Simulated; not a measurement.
# Dy2B4C4, PBE: a self-consistent calculation at fixed positions

Program: an electronic-structure code (development build), plane waves with its own PAW datasets. The cell is strained, with displaced atoms. It was generated, and needn't be a real material.

## Input

Lengths are in Å, energies in eV and positions fractional. Keys for the starting density, mixing and convergence are left out.

```yaml
crystal:
  lattice:
    - [5.384546, 0.121795, 0.0237]
    - [0.121795, 5.391135, -0.041025]
    - [0.015777, -0.027309, 3.548048]
  atoms:
    - { symbol: Dy, position: [0.969502, 0.021047, 0.008301] }
    - { symbol: Dy, position: [0.51318, 0.477473, 0.982302] }
    - { symbol: B, position: [0.358608, 0.868932, 0.464974] }
    - { symbol: B, position: [0.142985, 0.340732, 0.474272] }
    - { symbol: B, position: [0.620554, 0.138068, 0.546449] }
    - { symbol: B, position: [0.860596, 0.641065, 0.492896] }
    - { symbol: C, position: [0.192532, 0.656876, 0.540107] }
    - { symbol: C, position: [0.340769, 0.169795, 0.513524] }
    - { symbol: C, position: [0.833294, 0.335277, 0.513095] }
    - { symbol: C, position: [0.624663, 0.837957, 0.474517] }
kpoints:
  mp_grid: { grid: [4, 4, 5], shift: [0.0, 0.5, 0.0] }
magnetization:
  spin_polarized: false
scf:
  occupations: { method: fermi_dirac }
  lower_state_search: "off"
hamiltonian:
  pseudopotentials: { kind: paw }
  xc: pbe
basis:
  ecutwfc: 420
```

## Result

- Free energy: -22833.0139 eV per cell, -2283.3014 eV per atom (its zero depends on the PAW datasets)
- Energy extrapolated to zero smearing: -22832.3083 eV per cell
- Valence electrons: 68
- k-points at the start of the run: 40
- Spin: not polarised

Electrons near each atom are the smooth valence density's integral over a sphere (radii in Å: Dy 1.40, B 1.15, C 1.06). The spheres may overlap, only waves up to 11 Å⁻¹ are summed, and the values aren't ionic charges.

| Atom | Electrons |
|---|---|
| Dy 1 | 18.03 |
| Dy 2 | 18.09 |
| B 3 | 4.07 |
| B 4 | 3.81 |
| B 5 | 3.87 |
| B 6 | 3.29 |
| C 7 | 4.06 |
| C 8 | 4.53 |
| C 9 | 4.18 |
| C 10 | 4.34 |

Long-wave Fourier components of the smooth valence density, as its integral over the cell times exp(-iG·r), in electrons:

| h k l | d, Å | Re | Im |
|---|---|---|---|
| 0 1 0 | 5.386 | 0.19 | -5.03 |
| 1 0 0 | 5.380 | -1.87 | 3.68 |
| 1 1 0 | 3.896 | 23.6 | 0.95 |
| 1 -1 0 | 3.723 | 21.5 | 1.92 |
| 0 0 1 | 3.548 | 10.4 | 1.36 |
| 0 1 -1 | 2.984 | -0.76 | -0.71 |
| 1 0 1 | 2.975 | 1.21 | 2.25 |
| 1 0 -1 | 2.949 | 0.78 | 5.90 |
| 0 1 1 | 2.942 | 0.61 | -5.44 |
| 0 2 0 | 2.693 | 17.3 | 0.15 |
| 2 0 0 | 2.690 | 17.9 | 2.65 |
| 1 1 -1 | 2.629 | 27.6 | 0.62 |
| 1 1 1 | 2.617 | 25.5 | 3.41 |
| 1 -1 1 | 2.591 | 26.6 | 0.58 |

This state isn't known to be the ground state.
